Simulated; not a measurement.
# CrTe, PBE +U: a self-consistent calculation at fixed positions

Program: an electronic-structure code (development build), plane waves with its own PAW datasets. The cell is a known structure type with other elements put in, at an estimated volume. It was generated, and needn't be a real material.

## Input

Lengths are in Å, energies in eV and positions fractional. Keys for the starting density, mixing and convergence are left out.

```yaml
crystal:
  lattice:
    - [0.0, 2.86763673, 2.86763673]
    - [2.86763673, 0.0, 2.86763673]
    - [2.86763673, 2.86763673, 0.0]
  atoms:
    - { symbol: Cr, position: [0.0, 0.0, 0.0], spin: 4.0 }
    - { symbol: Te, position: [0.5, 0.5, 0.5] }
kpoints:
  mp_grid: { grid: [5, 5, 5], shift: [0.0, 0.0, 0.0] }
magnetization:
  spin_polarized: true
scf:
  occupations: { method: fermi_dirac }
hamiltonian:
  pseudopotentials: { kind: paw }
  xc: pbe
  hubbard:
    projectors: all-electron-ortho-atomic
    sites: [{ species: Cr, l: d, u_eff: 6.9 }]
basis:
  ecutwfc: 420
```

## Result

- Free energy: -10355.5291 eV per cell, -5177.7646 eV per atom (its zero depends on the PAW datasets)
- Energy extrapolated to zero smearing: -10355.5129 eV per cell
- Valence electrons: 30
- k-points at the start of the run: 10
- Spin: collinear
- Total spin moment of the cell: about 4.0 μB

Electrons near each atom are the smooth valence density's integral over a sphere (radii in Å: Cr 1.40, Te 1.40). The spheres may overlap, only waves up to 11 Å⁻¹ are summed, and the values aren't ionic charges. The spin moments are the program's own, from other spheres that don't overlap.

| Atom | Electrons | Spin moment, μB |
|---|---|---|
| Cr 1 | 13.04 | 4.16 |
| Te 2 | 14.19 | -0.40 |

Eigenvalues of the Hubbard occupation matrices (spin up; spin down):

- Cr 1 3d: 0.89 0.89 0.99 0.99 0.99; 0.02 0.02 0.02 0.07 0.07

Long-wave Fourier components of the smooth valence density, as its integral over the cell times exp(-iG·r), in electrons:

| h k l | d, Å | Re | Im |
|---|---|---|---|
| 0 1 0 | 3.311 | -0.19 | 0.00 |
| 1 0 0 | 3.311 | -0.19 | 0.00 |
| 0 0 1 | 3.311 | -0.19 | 0.00 |
| 1 1 1 | 3.311 | -0.19 | 0.00 |
| 0 1 1 | 2.868 | 18.2 | 0.00 |
| 1 0 1 | 2.868 | 18.2 | 0.00 |
| 1 1 0 | 2.868 | 18.2 | 0.00 |
| 0 1 -1 | 2.028 | 12.9 | 0.00 |
| 1 0 -1 | 2.028 | 12.9 | 0.00 |
| 1 1 2 | 2.028 | 12.9 | 0.00 |
| 1 2 1 | 2.028 | 12.9 | 0.00 |
| 1 -1 0 | 2.028 | 12.9 | 0.00 |
| 2 1 1 | 2.028 | 12.9 | 0.00 |
| 0 2 1 | 1.729 | 0.85 | 0.00 |

This state isn't known to be the ground state.
